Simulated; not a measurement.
# Cs2Ni2La2S6, r2SCAN: a self-consistent calculation at fixed positions

Program: an electronic-structure code (development build), plane waves with its own PAW datasets. The cell is a known structure type with other elements put in, at an estimated volume. It was generated, and needn't be a real material.

## Input

Lengths are in Å, energies in eV and positions fractional. Keys for the starting density, mixing and convergence are left out.

```yaml
crystal:
  lattice:
    - [4.09440501, 0.0, 0.0]
    - [2.04720251, -7.82960514, 0.0]
    - [0.0, 0.0, -10.53758882]
  atoms:
    - { symbol: Cs, position: [0.74072, 0.51856, 0.75] }
    - { symbol: Cs, position: [0.25928, 0.48144, 0.25] }
    - { symbol: Ni, position: [0.46559, 0.06882, 0.75] }
    - { symbol: Ni, position: [0.53441, 0.93118, 0.25] }
    - { symbol: La, position: [0.0, 0.0, 0.0] }
    - { symbol: La, position: [0.0, 0.0, 0.5] }
    - { symbol: S, position: [0.0545, 0.891, 0.75] }
    - { symbol: S, position: [0.9455, 0.109, 0.25] }
    - { symbol: S, position: [0.3845, 0.231, 0.9432] }
    - { symbol: S, position: [0.6155, 0.769, 0.4432] }
    - { symbol: S, position: [0.6155, 0.769, 0.0568] }
    - { symbol: S, position: [0.3845, 0.231, 0.5568] }
kpoints:
  mp_grid: { grid: [5, 3, 2], shift: [0.0, 0.5, 0.5] }
magnetization:
  spin_polarized: false
scf:
  occupations: { method: gaussian, width: 0.0504 }
  lower_state_search: "off"
hamiltonian:
  pseudopotentials: { kind: paw }
  xc: r2scan
basis:
  ecutwfc: 500
```

## Result

- Free energy: -41042.7656 eV per cell, -3420.2305 eV per atom (its zero depends on the PAW datasets)
- Energy extrapolated to zero smearing: -41042.7479 eV per cell
- Valence electrons: 112
- k-points at the start of the run: 8
- Spin: not polarised

Electrons near each atom are the smooth valence density's integral over a sphere (radii in Å: Cs 1.40, Ni 1.38, La 1.40, S 1.32). The spheres may overlap, only waves up to 11 Å⁻¹ are summed, and the values aren't ionic charges.

| Atom | Electrons |
|---|---|
| Cs 1 | 6.68 |
| Cs 2 | 6.68 |
| Ni 3 | 17.36 |
| Ni 4 | 17.36 |
| La 5 | 8.27 |
| La 6 | 8.27 |
| S 7 | 5.37 |
| S 8 | 5.37 |
| S 9 | 5.35 |
| S 10 | 5.35 |
| S 11 | 5.35 |
| S 12 | 5.35 |

Long-wave Fourier components of the smooth valence density, as its integral over the cell times exp(-iG·r), in electrons:

| h k l | d, Å | Re | Im |
|---|---|---|---|
| 0 1 0 | 7.830 | 45.6 | 0.00 |
| 0 1 1 | 6.285 | 13.1 | 0.00 |
| 0 1 -1 | 6.285 | -13.1 | 0.00 |
| 0 0 2 | 5.269 | -24.3 | 0.00 |
| 0 1 2 | 4.371 | -9.93 | 0.00 |
| 0 1 -2 | 4.371 | -9.93 | 0.00 |
| 1 0 0 | 3.961 | -22.6 | 0.00 |
| 1 1 0 | 3.961 | -22.6 | 0.00 |
| 0 2 0 | 3.915 | 26.5 | 0.00 |
| 1 0 1 | 3.708 | 3.56 | 0.00 |
| 1 0 -1 | 3.708 | -3.56 | 0.00 |
| 1 1 1 | 3.708 | -3.56 | 0.00 |
| 1 1 -1 | 3.708 | 3.56 | 0.00 |
| 0 2 1 | 3.670 | 18.5 | 0.00 |

This state isn't known to be the ground state.
